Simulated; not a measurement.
# LuRe2, a composed functional: a self-consistent calculation at fixed positions

Program: an electronic-structure code (development build), plane waves with its own PAW datasets. The cell is a known structure type with other elements put in, at an estimated volume. It was generated, and needn't be a real material.

## Input

Lengths are in Å, energies in eV and positions fractional. Keys for the starting density, mixing and convergence are left out.

```yaml
crystal:
  lattice:
    - [0.0, 3.146488, 0.0]
    - [3.146488, 0.0, 0.0]
    - [1.573244, 1.573244, -5.569457]
  atoms:
    - { symbol: Lu, position: [0.0, 0.0, 0.0] }
    - { symbol: Re, position: [0.333, 0.333, 0.334] }
    - { symbol: Re, position: [0.667, 0.667, 0.666] }
kpoints:
  mp_grid: { grid: [4, 4, 2], shift: [0, 0, 0] }
magnetization:
  spin_polarized: false
scf:
  occupations: { method: fermi_dirac }
hamiltonian:
  pseudopotentials: { kind: paw }
  xc:
    exchange: pbe
    correlation: pbe
    exx: { coeff: 0.242, omega: 0.268 }
basis:
  ecutwfc: 420
```

## Result

The hybrid ran on the mesh above. Its free energy and density were then corrected to a 6×6×3 mesh, by adding the change that a PBE run showed between the two meshes.

- Free energy: -36468.9613 eV per cell, -12156.3204 eV per atom (its zero depends on the PAW datasets)
- Valence electrons: 55
- k-points at the start of the run: 14
- Spin: not polarised

Electrons near each atom are the smooth valence density's integral over a sphere (radii in Å: Lu 1.40, Re 1.40). The spheres may overlap, only waves up to 11 Å⁻¹ are summed, and the values aren't ionic charges.

| Atom | Electrons |
|---|---|
| Lu 1 | 23.27 |
| Re 2 | 13.46 |
| Re 3 | 13.46 |

Long-wave Fourier components of the smooth valence density, as the integral over the cell of the density times exp(-iG·r), in electrons:

| h k l | d, Å | Re | Im |
|---|---|---|---|
| 0 0 1 | 5.569 | 9.49 | 0.00 |
| 0 1 0 | 3.028 | 9.12 | 0.00 |
| 0 1 1 | 3.028 | 9.11 | 0.00 |
| 1 0 0 | 3.028 | 9.12 | 0.00 |
| 1 0 1 | 3.028 | 9.11 | 0.00 |
| 0 0 2 | 2.785 | 9.05 | 0.00 |
| 0 1 2 | 2.401 | 26.9 | 0.00 |
| 0 1 -1 | 2.401 | 27.0 | 0.00 |
| 1 0 2 | 2.401 | 26.9 | 0.00 |
| 1 0 -1 | 2.401 | 27.0 | 0.00 |
| 1 1 1 | 2.225 | 24.6 | 0.00 |
| 1 -1 0 | 2.225 | 24.7 | 0.00 |
| 1 1 0 | 2.066 | 8.18 | 0.00 |
| 1 1 2 | 2.066 | 8.18 | 0.00 |

This state isn't known to be the ground state.
